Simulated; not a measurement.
# ThSe, PBE: a self-consistent calculation at fixed positions

Program: an electronic-structure code (development build), plane waves with its own PAW datasets. The cell is a known structure type with other elements put in, then strained and with its atoms displaced. It was generated, and needn't be a real material.

## Input

Lengths are in Å, energies in eV and positions fractional. Keys for the starting density, mixing and convergence are left out.

```yaml
crystal:
  lattice:
    - [-0.027363, 3.009342, 2.975834]
    - [3.136569, -0.081272, 3.029743]
    - [3.151424, 3.078106, -0.096126]
  atoms:
    - { symbol: Th, position: [0.503897, 0.508857, 0.49149] }
    - { symbol: Se, position: [0.004638, 0.984424, 0.992134] }
kpoints:
  mp_grid: { grid: [5, 5, 5], shift: [0.5, 0.0, 0.0] }
magnetization:
  spin_polarized: false
scf:
  occupations: { method: fermi_dirac }
  lower_state_search: "off"
hamiltonian:
  pseudopotentials: { kind: paw }
  xc: pbe
basis:
  ecutwfc: 420
```

## Result

- Free energy: -18705.5785 eV per cell, -9352.7893 eV per atom (its zero depends on the PAW datasets)
- Energy extrapolated to zero smearing: -18705.5433 eV per cell
- Valence electrons: 28
- k-points at the start of the run: 63
- Spin: not polarised

Electrons near each atom are the smooth valence density's integral over a sphere (radii in Å: Th 1.40, Se 1.40). The spheres may overlap, only waves up to 11 Å⁻¹ are summed, and the values aren't ionic charges.

| Atom | Electrons |
|---|---|
| Th 1 | 8.52 |
| Se 2 | 15.14 |

Long-wave Fourier components of the smooth valence density, as the integral over the cell of the density times exp(-iG·r), in electrons:

| h k l | d, Å | Re | Im |
|---|---|---|---|
| 0 0 1 | 3.646 | 6.83 | 0.32 |
| 0 1 0 | 3.623 | 6.81 | 1.50 |
| 1 0 0 | 3.536 | 6.92 | -0.23 |
| 1 1 1 | 3.495 | 6.85 | 1.56 |
| 0 1 1 | 3.157 | 15.3 | 1.63 |
| 1 0 1 | 3.082 | 15.0 | 0.34 |
| 1 1 0 | 3.048 | 14.8 | 0.44 |
| 0 1 -1 | 2.222 | 10.3 | 0.24 |
| 1 -1 0 | 2.210 | 10.2 | -1.04 |
| 1 0 -1 | 2.208 | 10.2 | -0.80 |
| 1 1 2 | 2.200 | 10.1 | 1.47 |
| 1 2 1 | 2.178 | 9.84 | 1.69 |
| 2 1 1 | 2.116 | 9.59 | 0.66 |
| 0 1 2 | 1.907 | 6.38 | 1.37 |

This state isn't known to be the ground state.
